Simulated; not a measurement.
# O8Bi4Li4, r2SCAN: a self-consistent calculation at fixed positions

Program: an electronic-structure code (development build), plane waves with its own PAW datasets. The cell is strained, with displaced atoms. It was generated, and needn't be a real material.

## Input

Lengths are in Å, energies in eV and positions fractional. Keys for the starting density, mixing and convergence are left out.

```yaml
crystal:
  lattice:
    - [-0.000535, 0.085823, 4.95522]
    - [-0.04608, -5.100908, -0.08946]
    - [8.884598, 2.587367, -2.433846]
  atoms:
    - { symbol: O, position: [0.059153, 0.270968, 0.171466] }
    - { symbol: O, position: [0.850116, 0.719728, 0.858292] }
    - { symbol: O, position: [0.558148, 0.843141, 0.157829] }
    - { symbol: O, position: [0.391851, 0.083089, 0.841223] }
    - { symbol: O, position: [0.18541, 0.934731, 0.428993] }
    - { symbol: O, position: [0.795382, 0.083165, 0.568161] }
    - { symbol: O, position: [0.708355, 0.462157, 0.438611] }
    - { symbol: O, position: [0.28504, 0.539332, 0.57527] }
    - { symbol: Bi, position: [0.142997, 0.896903, 0.180611] }
    - { symbol: Bi, position: [0.881574, 0.148014, 0.828851] }
    - { symbol: Bi, position: [0.585712, 0.336457, 0.192394] }
    - { symbol: Bi, position: [0.394856, 0.649621, 0.835611] }
    - { symbol: Li, position: [0.568993, 0.250235, 0.512029] }
    - { symbol: Li, position: [0.033114, 0.770711, 0.524538] }
    - { symbol: Li, position: [0.472156, 0.759289, 0.50749] }
    - { symbol: Li, position: [0.002013, 0.252175, 0.482615] }
kpoints:
  mp_grid: { grid: [4, 4, 2], shift: [0.0, 0.0, 0.5] }
magnetization:
  spin_polarized: false
scf:
  occupations: { method: fermi_dirac, width: 0.0297 }
  lower_state_search: "off"
hamiltonian:
  pseudopotentials: { kind: paw }
  xc: r2scan
basis:
  ecutwfc: 500
```

## Result

- Free energy: -55012.8329 eV per cell, -3438.3021 eV per atom (its zero depends on the PAW datasets)
- Energy extrapolated to zero smearing: -55012.8329 eV per cell
- Valence electrons: 120
- k-points at the start of the run: 16
- Spin: not polarised

Electrons near each atom are the smooth valence density's integral over a sphere (radii in Å: O 0.95, Bi 1.40, Li 1.40). The spheres may overlap, only waves up to 11 Å⁻¹ are summed, and the values aren't ionic charges.

| Atom | Electrons |
|---|---|
| O 1 | 5.68 |
| O 2 | 5.61 |
| O 3 | 5.61 |
| O 4 | 5.59 |
| O 5 | 5.68 |
| O 6 | 5.69 |
| O 7 | 5.68 |
| O 8 | 5.67 |
| Bi 9 | 12.96 |
| Bi 10 | 12.55 |
| Bi 11 | 12.61 |
| Bi 12 | 12.68 |
| Li 13 | 5.70 |
| Li 14 | 4.55 |
| Li 15 | 4.20 |
| Li 16 | 4.59 |

Long-wave Fourier components of the smooth valence density, as the integral over the cell of the density times exp(-iG·r), in electrons:

| h k l | d, Å | Re | Im |
|---|---|---|---|
| 0 0 1 | 8.860 | 4.31 | -1.16 |
| 0 1 -1 | 4.923 | 10.1 | 4.09 |
| 0 1 0 | 4.876 | 8.75 | -1.38 |
| 1 0 -1 | 4.771 | 0.99 | -1.40 |
| 1 0 0 | 4.769 | -2.86 | -1.24 |
| 0 0 2 | 4.430 | -10.8 | 2.46 |
| 0 1 -2 | 3.894 | 0.74 | 4.43 |
| 0 1 1 | 3.825 | 0.32 | 0.57 |
| 1 0 -2 | 3.797 | 6.86 | 1.47 |
| 1 0 1 | 3.794 | -5.99 | -0.52 |
| 1 -1 0 | 3.616 | -2.06 | 1.40 |
| 1 1 -1 | 3.492 | 2.57 | -1.76 |
| 1 -1 1 | 3.362 | -21.0 | 1.09 |
| 1 -1 -1 | 3.334 | 27.1 | 3.00 |

This state isn't known to be the ground state.
